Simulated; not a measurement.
# Cu2P2, r2SCAN: a self-consistent calculation at fixed positions

Program: an electronic-structure code (development build), plane waves with its own PAW datasets. The cell is a known structure type with other elements put in, at an estimated volume. It was generated, and needn't be a real material.

## Input

Lengths are in Å, energies in eV and positions fractional. Keys for the starting density, mixing and convergence are left out.

```yaml
crystal:
  lattice:
    - [2.45228529, 2.45228529, 0.0]
    - [-2.45228529, 2.45228529, 0.0]
    - [0.0, 0.0, 4.90457058]
  atoms:
    - { symbol: Cu, position: [0.0, 0.0, 0.0], spin: 2.0 }
    - { symbol: Cu, position: [0.5, 0.5, 0.5], spin: 2.0 }
    - { symbol: P, position: [0.0, 0.0, 0.5] }
    - { symbol: P, position: [0.5, 0.5, 0.0] }
kpoints:
  mp_grid: { grid: [5, 5, 4], shift: [0.5, 0.5, 0.0] }
magnetization:
  spin_polarized: true
scf:
  occupations: { method: fermi_dirac, width: 0.0867 }
hamiltonian:
  pseudopotentials: { kind: paw }
  xc: r2scan
basis:
  ecutwfc: 500
```

## Result

- Free energy: -14779.9250 eV per cell, -3694.9813 eV per atom (its zero depends on the PAW datasets)
- Energy extrapolated to zero smearing: -14779.9006 eV per cell
- Valence electrons: 48
- k-points at the start of the run: 18
- Spin: collinear, with every site's spin moment under 0.01 μB

Electrons near each atom are the smooth valence density's integral over a sphere (radii in Å: Cu 1.40, P 1.39). The spheres may overlap, only waves up to 11 Å⁻¹ are summed, and the values aren't ionic charges.

| Atom | Electrons |
|---|---|
| Cu 1 | 18.66 |
| Cu 2 | 18.66 |
| P 3 | 4.59 |
| P 4 | 4.59 |

Long-wave Fourier components of the smooth valence density, as its integral over the cell times exp(-iG·r), in electrons:

| h k l | d, Å | Re | Im |
|---|---|---|---|
| 0 1 1 | 2.832 | 25.3 | 0.00 |
| 0 1 -1 | 2.832 | 25.3 | 0.00 |
| 1 0 1 | 2.832 | 25.3 | 0.00 |
| 1 0 -1 | 2.832 | 25.3 | 0.00 |
| 0 0 2 | 2.452 | 28.0 | 0.00 |
| 1 1 0 | 2.452 | 28.0 | 0.00 |
| 1 -1 0 | 2.452 | 28.0 | 0.00 |
| 0 2 0 | 1.734 | 20.0 | 0.00 |
| 1 1 2 | 1.734 | 20.0 | 0.00 |
| 1 1 -2 | 1.734 | 20.0 | 0.00 |
| 1 -1 2 | 1.734 | 20.0 | 0.00 |
| 1 -1 -2 | 1.734 | 20.0 | 0.00 |
| 2 0 0 | 1.734 | 20.0 | 0.00 |
| 0 1 3 | 1.479 | 17.3 | 0.00 |

This state isn't known to be the ground state.
